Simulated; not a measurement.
# Tb3NdBi2, r2SCAN: a self-consistent calculation at fixed positions

Program: an electronic-structure code (development build), plane waves with its own PAW datasets. The cell is a known structure type with other elements put in, at an estimated volume. It was generated, and needn't be a real material.

## Input

Lengths are in Å, energies in eV and positions fractional. Keys for the starting density, mixing and convergence are left out.

```yaml
crystal:
  lattice:
    - [2.613547, 4.526794, 0.0]
    - [-2.613547, 4.526794, 0.0]
    - [0.0, 0.0, 8.325927]
  atoms:
    - { symbol: Tb, position: [0.3333, 0.3334, 0.641] }
    - { symbol: Tb, position: [0.6667, 0.6666, 0.359] }
    - { symbol: Tb, position: [0.0, 0.0, 0.5] }
    - { symbol: Nd, position: [0.0, 0.0, 0.0] }
    - { symbol: Bi, position: [0.3333, 0.3334, 0.25062] }
    - { symbol: Bi, position: [0.6667, 0.6666, 0.74938] }
kpoints:
  mp_grid: { grid: [4, 4, 2], shift: [0.0, 0.0, 0.0] }
magnetization:
  spin_polarized: false
scf:
  occupations: { method: fermi_dirac }
  lower_state_search: standard
hamiltonian:
  pseudopotentials: { kind: paw }
  xc: r2scan
basis:
  ecutwfc: 500
```

## Result

- Free energy: -62021.4722 eV per cell, -10336.9120 eV per atom (its zero depends on the PAW datasets)
- Energy extrapolated to zero smearing: -62021.0097 eV per cell
- Valence electrons: 101
- k-points at the start of the run: 20 (the crystal's symmetry wasn't imposed)
- Spin: not polarised

Electrons near each atom are the smooth valence density's integral over a sphere (radii in Å: Tb 1.40, Nd 1.40, Bi 1.40). The spheres may overlap, only waves up to 11 Å⁻¹ are summed, and the values aren't ionic charges.

| Atom | Electrons |
|---|---|
| Tb 1 | 16.93 |
| Tb 2 | 16.93 |
| Tb 3 | 16.93 |
| Nd 4 | 11.43 |
| Bi 5 | 12.99 |
| Bi 6 | 12.99 |

Long-wave Fourier components of the smooth valence density, as its integral over the cell times exp(-iG·r), in electrons:

| h k l | d, Å | Re | Im |
|---|---|---|---|
| 0 0 1 | 8.326 | -27.5 | 0.00 |
| 0 1 0 | 4.527 | -1.62 | 0.00 |
| 1 0 0 | 4.527 | -1.58 | 0.00 |
| 1 1 0 | 4.527 | -1.58 | 0.00 |
| 0 0 2 | 4.163 | -3.42 | 0.00 |
| 0 1 1 | 3.977 | 4.53 | 0.00 |
| 0 1 -1 | 3.977 | 2.80 | 0.00 |
| 1 0 1 | 3.977 | 4.53 | 0.00 |
| 1 0 -1 | 3.977 | 2.80 | 0.00 |
| 1 1 1 | 3.977 | 2.80 | 0.00 |
| 1 1 -1 | 3.977 | 4.53 | 0.00 |
| 0 1 2 | 3.064 | 8.96 | 0.00 |
| 0 1 -2 | 3.064 | 48.8 | 0.00 |
| 1 0 2 | 3.064 | 8.94 | 0.00 |

This state isn't known to be the ground state.
